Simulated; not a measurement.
# Y2Tl4, PBE with spin-orbit coupling: a self-consistent calculation at fixed positions

Program: an electronic-structure code (development build), plane waves with its own PAW datasets. The cell is a known structure type with other elements put in, then strained and with its atoms displaced. It was generated, and needn't be a real material.

## Input

Lengths are in Å, energies in eV and positions fractional. Keys for the starting density, mixing and convergence are left out.

```yaml
crystal:
  lattice:
    - [0.004794, 4.725931, 4.802698]
    - [4.858544, 0.009465, 4.798027]
    - [4.822277, 4.684993, 0.045733]
  atoms:
    - { symbol: "Y", position: [0.975582, 0.023405, 0.004853] }
    - { symbol: "Y", position: [0.247421, 0.246859, 0.256759] }
    - { symbol: Tl, position: [0.643396, 0.62851, 0.609187] }
    - { symbol: Tl, position: [0.131985, 0.613068, 0.630766] }
    - { symbol: Tl, position: [0.636646, 0.630325, 0.112359] }
    - { symbol: Tl, position: [0.641682, 0.119498, 0.611348] }
kpoints:
  mp_grid: { grid: [3, 3, 4], shift: [0.0, 0.5, 0.5] }
magnetization:
  noncollinear: true
  spin_orbit: true
scf:
  occupations: { method: fermi_dirac }
hamiltonian:
  pseudopotentials: { kind: paw_fr }
  xc: pbe
basis:
  ecutwfc: 420
```

## Result

- Free energy: -53618.0168 eV per cell, -8936.3361 eV per atom (its zero depends on the PAW datasets)
- Energy extrapolated to zero smearing: -53617.9083 eV per cell
- Valence electrons: 74
- k-points at the start of the run: 18
- Spin: spinor wavefunctions, with every site's spin moment under 0.01 μB

Electrons near each atom are the smooth valence density's integral over a sphere (radii in Å: Y 1.40, Tl 1.40). The spheres may overlap, only waves up to 11 Å⁻¹ are summed, and the values aren't ionic charges.

| Atom | Electrons |
|---|---|
| Y 1 | 8.61 |
| Y 2 | 8.61 |
| Tl 3 | 11.24 |
| Tl 4 | 11.24 |
| Tl 5 | 11.24 |
| Tl 6 | 11.24 |

Long-wave Fourier components of the smooth valence density, as its integral over the cell times exp(-iG·r), in electrons:

| h k l | d, Å | Re | Im |
|---|---|---|---|
| 1 1 1 | 5.532 | -6.45 | -7.02 |
| 1 0 0 | 5.526 | -4.66 | 9.70 |
| 0 1 0 | 5.517 | -6.46 | 5.52 |
| 0 0 1 | 5.462 | -7.47 | 5.84 |
| 0 1 1 | 4.838 | -0.61 | -1.27 |
| 1 1 0 | 4.777 | -2.01 | -0.11 |
| 1 0 1 | 4.700 | 0.33 | 1.13 |
| 1 2 1 | 3.414 | 11.5 | -0.78 |
| 1 0 -1 | 3.385 | 11.1 | -0.46 |
| 1 -1 0 | 3.382 | 11.3 | 2.71 |
| 2 1 1 | 3.369 | 11.4 | 0.93 |
| 1 1 2 | 3.360 | 11.4 | -1.03 |
| 0 1 -1 | 3.333 | 11.3 | 0.88 |
| 0 2 1 | 2.916 | 12.6 | 14.2 |

This state isn't known to be the ground state.
